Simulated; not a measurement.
# RuBi3, PBE with spin-orbit coupling: a self-consistent calculation at fixed positions

Program: an electronic-structure code (development build), plane waves with its own PAW datasets. The cell is a known structure type with other elements put in, at an estimated volume. It was generated, and needn't be a real material.

## Input

Lengths are in Å, energies in eV and positions fractional. Keys for the starting density, mixing and convergence are left out.

```yaml
crystal:
  lattice:
    - [5.17297215, 0.0, 0.0]
    - [0.0, 5.17297215, 0.0]
    - [0.0, 0.0, 5.17297215]
  atoms:
    - { symbol: Ru, position: [0.0, 0.0, 0.0], spin: 2, spin_axis: [0.17338, 0.65475, 0.73569] }
    - { symbol: Bi, position: [0.5, 0.0, 0.0] }
    - { symbol: Bi, position: [0.0, 0.5, 0.0] }
    - { symbol: Bi, position: [0.0, 0.0, 0.5] }
kpoints:
  mp_grid: { grid: [4, 4, 4], shift: [0.0, 0.0, 0.0] }
magnetization:
  noncollinear: true
  spin_orbit: true
scf:
  occupations: { method: fermi_dirac, width: 0.0615 }
hamiltonian:
  pseudopotentials: { kind: paw_fr }
  xc: pbe
basis:
  ecutwfc: 420
```

## Result

- Free energy: -43192.6189 eV per cell, -10798.1547 eV per atom (its zero depends on the PAW datasets)
- Energy extrapolated to zero smearing: -43192.5893 eV per cell
- Valence electrons: 61
- k-points at the start of the run: 36
- Spin: spinor wavefunctions, with every site's spin moment under 0.01 μB

Electrons near each atom are the smooth valence density's integral over a sphere (radii in Å: Ru 1.40, Bi 1.40). The spheres may overlap, only waves up to 11 Å⁻¹ are summed, and the values aren't ionic charges.

| Atom | Electrons |
|---|---|
| Ru 1 | 15.57 |
| Bi 2 | 12.93 |
| Bi 3 | 12.93 |
| Bi 4 | 12.93 |

Long-wave Fourier components of the smooth valence density, as its integral over the cell times exp(-iG·r), in electrons:

| h k l | d, Å | Re | Im |
|---|---|---|---|
| 0 0 1 | 5.173 | 25.1 | 0.00 |
| 0 1 0 | 5.173 | 25.1 | 0.00 |
| 1 0 0 | 5.173 | 25.1 | 0.00 |
| 0 1 1 | 3.658 | 1.89 | 0.00 |
| 0 1 -1 | 3.658 | 1.89 | 0.00 |
| 1 0 1 | 3.658 | 1.89 | 0.00 |
| 1 0 -1 | 3.658 | 1.89 | 0.00 |
| 1 1 0 | 3.658 | 1.89 | 0.00 |
| 1 -1 0 | 3.658 | 1.89 | 0.00 |
| 1 1 1 | 2.987 | -13.8 | 0.00 |
| 1 1 -1 | 2.987 | -13.8 | 0.00 |
| 1 -1 1 | 2.987 | -13.8 | 0.00 |
| 1 -1 -1 | 2.987 | -13.8 | 0.00 |
| 0 0 2 | 2.587 | 28.1 | 0.00 |

This state isn't known to be the ground state.
